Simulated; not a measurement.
# Cr2S4, PBE: a self-consistent calculation at fixed positions

Program: an electronic-structure code (development build), plane waves with its own PAW datasets. The cell is a known structure type with other elements put in, at an estimated volume. It was generated, and needn't be a real material.

## Input

Lengths are in Å, energies in eV and positions fractional. Keys for the starting density, mixing and convergence are left out.

```yaml
crystal:
  lattice:
    - [4.595834, 0.0, 0.0]
    - [0.0, 5.545714, 0.0]
    - [0.0, 0.0, 3.437974]
  atoms:
    - { symbol: Cr, position: [0.0, 0.0, 0.0] }
    - { symbol: Cr, position: [0.5, 0.5, 0.5] }
    - { symbol: S, position: [0.2148, 0.3692, 0.0] }
    - { symbol: S, position: [0.7852, 0.6308, 0.0] }
    - { symbol: S, position: [0.7148, 0.1308, 0.5] }
    - { symbol: S, position: [0.2852, 0.8692, 0.5] }
kpoints:
  mp_grid: { grid: [4, 3, 5], shift: [0.0, 0.0, 0.5] }
magnetization:
  spin_polarized: false
scf:
  occupations: { method: cold, width: 0.0562 }
  lower_state_search: "off"
hamiltonian:
  pseudopotentials: { kind: paw }
  xc: pbe
basis:
  ecutwfc: 420
```

## Result

- Free energy: -10365.8327 eV per cell, -1727.6388 eV per atom (its zero depends on the PAW datasets)
- Energy extrapolated to zero smearing: -10365.8328 eV per cell
- Valence electrons: 52
- k-points at the start of the run: 18
- Spin: not polarised

Electrons near each atom are the smooth valence density's integral over a sphere (radii in Å: Cr 1.40, S 1.32). The spheres may overlap, only waves up to 11 Å⁻¹ are summed, and the values aren't ionic charges.

| Atom | Electrons |
|---|---|
| Cr 1 | 14.07 |
| Cr 2 | 14.07 |
| S 3 | 5.53 |
| S 4 | 5.53 |
| S 5 | 5.53 |
| S 6 | 5.53 |

Long-wave Fourier components of the smooth valence density, as the integral over the cell of the density times exp(-iG·r), in electrons:

| h k l | d, Å | Re | Im |
|---|---|---|---|
| 1 1 0 | 3.539 | 18.7 | 0.00 |
| 1 -1 0 | 3.539 | 18.7 | 0.00 |
| 0 1 1 | 2.922 | 11.8 | 0.00 |
| 0 1 -1 | 2.922 | 11.8 | 0.00 |
| 0 2 0 | 2.773 | 17.0 | 0.00 |
| 1 0 1 | 2.753 | 19.6 | 0.00 |
| 1 0 -1 | 2.753 | 19.6 | 0.00 |
| 1 1 1 | 2.466 | -4.88 | 0.00 |
| 1 1 -1 | 2.466 | -4.88 | 0.00 |
| 1 -1 1 | 2.466 | 4.88 | 0.00 |
| 1 -1 -1 | 2.466 | 4.88 | 0.00 |
| 1 2 0 | 2.374 | 5.95 | 0.00 |
| 1 -2 0 | 2.374 | -5.95 | 0.00 |
| 2 0 0 | 2.298 | 9.94 | 0.00 |

This state isn't known to be the ground state. Spin polarisation was switched off, and a magnetic state may lie much lower.
